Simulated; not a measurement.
# Pb4Cl2S6Se, r2SCAN: a self-consistent calculation at fixed positions

Program: an electronic-structure code (development build), plane waves with its own PAW datasets. The cell is a crystal's, with a point defect. It was generated, and needn't be a real material.

## Input

Lengths are in Å, energies in eV and positions fractional. Keys for the starting density, mixing and convergence are left out.

```yaml
crystal:
  lattice:
    - [8.488764, -0.000104, -0.001272]
    - [-5.0e-05, 4.039423, -0.000355]
    - [-1.435363, -0.000943, 10.935592]
  atoms:
    - { symbol: Pb, position: [0.060815, 0.257453, 0.654515] }
    - { symbol: Pb, position: [0.931484, 0.747204, 0.33703] }
    - { symbol: Pb, position: [0.73129, 0.222359, 0.008037] }
    - { symbol: Pb, position: [0.248745, 0.789827, 0.003384] }
    - { symbol: Cl, position: [0.410948, 0.263593, 0.333386] }
    - { symbol: Cl, position: [0.583215, 0.759287, 0.666683] }
    - { symbol: S, position: [0.131745, 0.227169, 0.193753] }
    - { symbol: S, position: [0.878974, 0.736569, 0.808447] }
    - { symbol: S, position: [0.45686, 0.252214, 0.77837] }
    - { symbol: S, position: [0.547454, 0.745989, 0.214206] }
    - { symbol: S, position: [0.699522, 0.261736, 0.507654] }
    - { symbol: S, position: [0.313269, 0.734542, 0.479817] }
    - { symbol: Se, position: [0.668289, 0.305658, 0.267797] }
kpoints:
  mp_grid: { grid: [2, 5, 2], shift: [0.0, 0.5, 0.0] }
magnetization:
  spin_polarized: false
scf:
  occupations: { method: fermi_dirac }
  lower_state_search: "off"
hamiltonian:
  pseudopotentials: { kind: paw }
  xc: r2scan
basis:
  ecutwfc: 500
```

## Result

- Free energy: -60756.5864 eV per cell, -4673.5836 eV per atom (its zero depends on the PAW datasets)
- Energy extrapolated to zero smearing: -60756.4043 eV per cell
- Valence electrons: 122
- k-points at the start of the run: 12
- Spin: not polarised

Electrons near each atom are the smooth valence density's integral over a sphere (radii in Å: Pb 1.40, Cl 1.28, S 1.32, Se 1.40). The spheres may overlap, only waves up to 11 Å⁻¹ are summed, and the values aren't ionic charges.

| Atom | Electrons |
|---|---|
| Pb 1 | 11.72 |
| Pb 2 | 11.80 |
| Pb 3 | 11.75 |
| Pb 4 | 11.72 |
| Cl 5 | 6.16 |
| Cl 6 | 5.98 |
| S 7 | 5.05 |
| S 8 | 5.01 |
| S 9 | 4.92 |
| S 10 | 5.44 |
| S 11 | 4.97 |
| S 12 | 4.88 |
| Se 13 | 15.29 |

Long-wave Fourier components of the smooth valence density, as its integral over the cell times exp(-iG·r), in electrons:

| h k l | d, Å | Re | Im |
|---|---|---|---|
| 0 0 1 | 10.935 | -1.43 | -17.0 |
| 1 0 0 | 8.416 | -3.10 | 13.4 |
| 1 0 -1 | 7.134 | -13.6 | -8.82 |
| 1 0 1 | 6.286 | 7.47 | 5.48 |
| 0 0 2 | 5.468 | -12.7 | 1.49 |
| 1 0 -2 | 4.885 | 8.53 | -10.0 |
| 1 0 2 | 4.334 | -4.34 | -12.8 |
| 2 0 0 | 4.208 | -7.40 | -12.1 |
| 2 0 -1 | 4.111 | -17.4 | -10.5 |
| 0 1 0 | 4.039 | -1.65 | -11.9 |
| 0 1 -1 | 3.789 | 8.55 | -1.98 |
| 0 1 1 | 3.789 | 2.00 | 5.39 |
| 2 0 1 | 3.766 | -22.0 | 6.62 |
| 0 0 3 | 3.645 | 30.6 | 9.97 |

This state isn't known to be the ground state.
